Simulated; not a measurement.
# SeBr, a composed functional: a self-consistent calculation at fixed positions

Program: an electronic-structure code (development build), plane waves with its own PAW datasets. The system is an isolated atom, molecule or cluster in a periodic box.

## Input

Lengths are in Å, energies in eV and positions fractional. Keys for the starting density, mixing and convergence are left out.

```yaml
crystal:
  lattice:
    - [11.320814, 0.0, 0.0]
    - [0.0, 12.654609, 0.0]
    - [0.0, 0.0, 10.399754]
  atoms:
    - { symbol: Se, position: [0.348636, 0.727355, 0.182151] }
    - { symbol: Br, position: [0.542169, 0.88519, 0.301256] }
kpoints:
  mp_grid: { grid: [1, 1, 1], shift: [0.0, 0.0, 0.0] }
magnetization:
  spin_polarized: false
scf:
  occupations: { method: fermi_dirac }
  lower_state_search: "off"
hamiltonian:
  pseudopotentials: { kind: paw }
  xc: { exchange: slater, correlation: pbe }
basis:
  ecutwfc: 420
```

## Result

- Free energy: -7993.9667 eV per cell, -3996.9833 eV per atom (its zero depends on the PAW datasets)
- Energy extrapolated to zero smearing: -7993.8180 eV per cell
- Valence electrons: 23
- k-points at the start of the run: 1
- Spin: not polarised

Electrons near each atom are the smooth valence density's integral over a sphere (radii in Å: Se 1.40, Br 1.40). The spheres may overlap, only waves up to 11 Å⁻¹ are summed, and the values aren't ionic charges.

| Atom | Electrons |
|---|---|
| Se 1 | 14.39 |
| Br 2 | 5.74 |

Long-wave Fourier components of the smooth valence density, as its integral over the cell times exp(-iG·r), in electrons:

| h k l | d, Å | Re | Im |
|---|---|---|---|
| 0 1 0 | 12.655 | 2.87 | 19.8 |
| 1 0 0 | 11.321 | -15.4 | -10.8 |
| 0 0 1 | 10.400 | 4.24 | -20.1 |
| 1 1 0 | 8.437 | 7.65 | -9.79 |
| 1 -1 0 | 8.437 | -14.3 | 15.6 |
| 0 1 1 | 8.035 | 15.0 | 2.27 |
| 0 1 -1 | 8.035 | -19.6 | 7.28 |
| 1 0 1 | 7.659 | -11.2 | 8.05 |
| 1 0 -1 | 7.659 | 7.75 | -18.9 |
| 1 1 1 | 6.552 | -1.66 | -8.66 |
| 1 1 -1 | 6.552 | 15.4 | 4.78 |
| 1 -1 1 | 6.552 | 10.3 | 15.1 |
| 1 -1 -1 | 6.552 | -16.9 | -9.92 |
| 0 2 0 | 6.327 | -13.1 | 1.71 |

This state isn't known to be the ground state.
